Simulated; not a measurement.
# Pd2SN2, r2SCAN with spin-orbit coupling: a self-consistent calculation at fixed positions

Program: an electronic-structure code (development build), plane waves with its own PAW datasets. The cell is a known structure type with other elements put in, at an estimated volume. It was generated, and needn't be a real material.

## Input

Lengths are in Å, energies in eV and positions fractional. Keys for the starting density, mixing and convergence are left out.

```yaml
crystal:
  lattice:
    - [1.759866, 3.048176, 0.0]
    - [-1.759866, 3.048176, 0.0]
    - [0.0, 0.0, 6.26034]
  atoms:
    - { symbol: Pd, position: [0.6667, 0.6666, 0.2793], spin: 1, spin_axis: [0.0, 0.0, 1.0] }
    - { symbol: Pd, position: [0.3333, 0.3334, 0.7207], spin: 1, spin_axis: [0.0, 0.0, 1.0] }
    - { symbol: S, position: [0.0, 0.0, 0.0] }
    - { symbol: "N", position: [0.6667, 0.6666, 0.6287] }
    - { symbol: "N", position: [0.3333, 0.3334, 0.3713] }
kpoints:
  mp_grid: { grid: [6, 6, 3], shift: [0.0, 0.0, 0.0] }
magnetization:
  noncollinear: true
  spin_orbit: true
scf:
  occupations: { method: fermi_dirac }
hamiltonian:
  pseudopotentials: { kind: paw_fr }
  xc: r2scan
basis:
  ecutwfc: 500
```

## Result

- Free energy: -15627.0665 eV per cell, -3125.4133 eV per atom (its zero depends on the PAW datasets)
- Energy extrapolated to zero smearing: -15627.0250 eV per cell
- Valence electrons: 52
- k-points at the start of the run: 34
- Spin: spinor wavefunctions, with every site's spin moment under 0.01 μB

Electrons near each atom are the smooth valence density's integral over a sphere (radii in Å: Pd 1.40, S 1.32, N 1.02). The spheres may overlap, only waves up to 11 Å⁻¹ are summed, and the values aren't ionic charges.

| Atom | Electrons |
|---|---|
| Pd 1 | 17.37 |
| Pd 2 | 17.37 |
| S 3 | 5.22 |
| N 4 | 4.64 |
| N 5 | 4.64 |

Long-wave Fourier components of the smooth valence density, as its integral over the cell times exp(-iG·r), in electrons:

| h k l | d, Å | Re | Im |
|---|---|---|---|
| 0 0 1 | 6.260 | -7.19 | 0.00 |
| 0 0 2 | 3.130 | -19.7 | 0.00 |
| 0 1 0 | 3.048 | -12.4 | 0.00 |
| 1 0 0 | 3.048 | -12.4 | 0.00 |
| 1 1 0 | 3.048 | -12.4 | 0.00 |
| 0 1 1 | 2.741 | 20.6 | 0.00 |
| 0 1 -1 | 2.741 | -8.18 | 0.00 |
| 1 0 1 | 2.741 | 20.6 | 0.00 |
| 1 0 -1 | 2.741 | -8.19 | 0.00 |
| 1 1 1 | 2.741 | -8.19 | 0.00 |
| 1 1 -1 | 2.741 | 20.6 | 0.00 |
| 0 1 2 | 2.184 | 7.76 | 0.00 |
| 0 1 -2 | 2.184 | 10.4 | 0.00 |
| 1 0 2 | 2.184 | 7.75 | 0.00 |

This state isn't known to be the ground state.
